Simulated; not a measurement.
# Ba4O12Tb2Sb2, a composed functional: a self-consistent calculation at fixed positions

Program: an electronic-structure code (development build), plane waves with its own PAW datasets. The cell is strained, with displaced atoms. It was generated, and needn't be a real material.

## Input

Lengths are in Å, energies in eV and positions fractional. Keys for the starting density, mixing and convergence are left out.

```yaml
crystal:
  lattice:
    - [-4.186174, 0.015404, 4.186907]
    - [4.333549, -0.200674, 4.334282]
    - [-0.216079, 8.616112, -0.18527]
  atoms:
    - { symbol: Ba, position: [0.016384, 0.497618, 0.253465] }
    - { symbol: Ba, position: [0.493948, 0.007246, 0.752219] }
    - { symbol: Ba, position: [0.005193, 0.501577, 0.758573] }
    - { symbol: Ba, position: [0.485938, 0.002585, 0.247093] }
    - { symbol: O, position: [0.271026, 0.724942, 0.495537] }
    - { symbol: O, position: [0.772604, 0.232123, 0.99852] }
    - { symbol: O, position: [0.986267, 0.992539, 0.234482] }
    - { symbol: O, position: [0.502699, 0.502791, 0.740045] }
    - { symbol: O, position: [0.241557, 0.773432, 0.996409] }
    - { symbol: O, position: [0.73845, 0.269149, 0.498633] }
    - { symbol: O, position: [0.000252, 0.010243, 0.763359] }
    - { symbol: O, position: [0.495287, 0.511484, 0.269521] }
    - { symbol: O, position: [0.239573, 0.23981, 0.000244] }
    - { symbol: O, position: [0.725227, 0.73516, 0.502694] }
    - { symbol: O, position: [0.260507, 0.261743, 0.50145] }
    - { symbol: O, position: [0.762556, 0.758419, 0.999195] }
    - { symbol: Tb, position: [0.002394, 0.013251, 0.502194] }
    - { symbol: Tb, position: [0.505409, 0.506628, 0.00691] }
    - { symbol: Sb, position: [0.997125, 0.996644, 0.000237] }
    - { symbol: Sb, position: [0.499998, 0.503301, 0.501247] }
kpoints:
  mp_grid: { grid: [3, 3, 2], shift: [0.0, 0.5, 0.0] }
magnetization:
  spin_polarized: false
scf:
  occupations: { method: fermi_dirac }
  lower_state_search: "off"
hamiltonian:
  pseudopotentials: { kind: paw }
  xc: { exchange: slater, correlation: lyp }
total_charge: 2
basis:
  ecutwfc: 420
```

## Result

- Free energy: -61301.8731 eV per cell, -3065.0937 eV per atom (its zero depends on the PAW datasets)
- Energy extrapolated to zero smearing: -61301.0322 eV per cell
- Valence electrons: 178
- k-points at the start of the run: 10
- Spin: not polarised

Electrons near each atom are the smooth valence density's integral over a sphere (radii in Å: Ba 1.40, O 0.95, Tb 1.40, Sb 1.40). The spheres may overlap, only waves up to 11 Å⁻¹ are summed, and the values aren't ionic charges.

| Atom | Electrons |
|---|---|
| Ba 1 | 7.28 |
| Ba 2 | 7.27 |
| Ba 3 | 7.28 |
| Ba 4 | 7.27 |
| O 5 | 5.61 |
| O 6 | 5.59 |
| O 7 | 5.57 |
| O 8 | 5.55 |
| O 9 | 5.60 |
| O 10 | 5.58 |
| O 11 | 5.56 |
| O 12 | 5.59 |
| O 13 | 5.56 |
| O 14 | 5.58 |
| O 15 | 5.59 |
| O 16 | 5.60 |
| Tb 17 | 16.92 |
| Tb 18 | 16.94 |
| Sb 19 | 13.78 |
| Sb 20 | 13.92 |

Long-wave Fourier components of the smooth valence density, as its integral over the cell times exp(-iG·r), in electrons:

| h k l | d, Å | Re | Im |
|---|---|---|---|
| 0 0 1 | 8.602 | 0.51 | -0.24 |
| 0 1 0 | 6.119 | -0.45 | -0.28 |
| 1 0 0 | 5.921 | -0.52 | -1.02 |
| 0 1 -1 | 5.148 | -1.42 | 1.08 |
| 1 0 1 | 4.889 | -1.46 | 1.70 |
| 1 0 -1 | 4.865 | -0.23 | 0.19 |
| 0 1 1 | 4.839 | 0.44 | 2.54 |
| 0 0 2 | 4.301 | 49.4 | -0.07 |
| 1 1 0 | 4.256 | 49.1 | -3.30 |
| 1 -1 0 | 4.254 | 49.6 | 3.11 |
| 1 -1 1 | 3.890 | 0.45 | -1.97 |
| 1 1 -1 | 3.880 | -1.27 | 1.52 |
| 1 1 1 | 3.752 | 0.35 | 0.56 |
| 1 -1 -1 | 3.741 | -1.11 | -1.63 |

This state isn't known to be the ground state.
